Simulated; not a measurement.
# Hf2Ga2Ni4, a composed functional: a self-consistent calculation at fixed positions

Program: an electronic-structure code (development build), plane waves with its own PAW datasets. The cell is a crystal's, with a point defect. It was generated, and needn't be a real material.

## Input

Lengths are in Å, energies in eV and positions fractional. Keys for the starting density, mixing and convergence are left out.

```yaml
crystal:
  lattice:
    - [-2.876461, 6.139185, 2.909853]
    - [2.989028, 0.009081, 3.004257]
    - [3.064369, 3.196676, -0.06626]
  atoms:
    - { symbol: Hf, position: [0.010532, 0.01163, 0.011249] }
    - { symbol: Ga, position: [0.502725, 0.465456, 0.002063] }
    - { symbol: Ni, position: [0.157225, 0.452743, 0.197523] }
    - { symbol: Ni, position: [0.652455, 0.867005, 0.246427] }
    - { symbol: Ni, position: [0.398691, 0.121874, 0.717462] }
    - { symbol: Ni, position: [0.87559, 0.622464, 0.744943] }
    - { symbol: Hf, position: [0.265737, 0.767014, 0.474939] }
    - { symbol: Ga, position: [0.75799, 0.28903, 0.490259] }
kpoints:
  mp_grid: { grid: [3, 5, 5], shift: [0.5, 0.5, 0.5] }
magnetization:
  spin_polarized: false
scf:
  occupations: { method: fermi_dirac }
  lower_state_search: "off"
hamiltonian:
  pseudopotentials: { kind: paw }
  xc: { exchange: r2scan, correlation: pbesol }
basis:
  ecutwfc: 500
```

## Result

- Free energy: -62482.0662 eV per cell, -7810.2583 eV per atom (its zero depends on the PAW datasets)
- Energy extrapolated to zero smearing: -62482.0026 eV per cell
- Valence electrons: 150
- k-points at the start of the run: 38
- Spin: not polarised

Electrons near each atom are the smooth valence density's integral over a sphere (radii in Å: Hf 1.40, Ga 1.40, Ni 1.38). The spheres may overlap, only waves up to 11 Å⁻¹ are summed, and the values aren't ionic charges.

| Atom | Electrons |
|---|---|
| Hf 1 | 24.21 |
| Ga 2 | 12.26 |
| Ni 3 | 18.06 |
| Ni 4 | 17.76 |
| Ni 5 | 17.93 |
| Ni 6 | 17.84 |
| Hf 7 | 24.23 |
| Ga 8 | 12.21 |

Long-wave Fourier components of the smooth valence density, as the integral over the cell of the density times exp(-iG·r), in electrons:

| h k l | d, Å | Re | Im |
|---|---|---|---|
| 1 0 0 | 6.864 | 8.01 | -11.5 |
| 1 0 1 | 3.831 | 11.7 | 4.59 |
| 0 1 0 | 3.660 | 5.10 | 12.8 |
| 0 1 1 | 3.654 | 12.8 | -10.5 |
| 0 0 1 | 3.617 | 1.86 | -4.66 |
| 1 1 1 | 3.515 | 8.11 | 0.08 |
| 1 -1 0 | 3.501 | -3.74 | -5.02 |
| 2 0 0 | 3.432 | -6.04 | 3.26 |
| 2 0 1 | 3.127 | -1.04 | 1.32 |
| 1 1 0 | 3.012 | 0.51 | 5.24 |
| 1 -1 -1 | 2.997 | -0.93 | 7.62 |
| 1 0 -1 | 2.804 | 16.3 | 5.66 |
| 2 1 1 | 2.780 | 9.61 | -0.63 |
| 2 -1 0 | 2.763 | 10.1 | 16.2 |

This state isn't known to be the ground state. Spin polarisation was switched off, and a magnetic state may lie much lower.
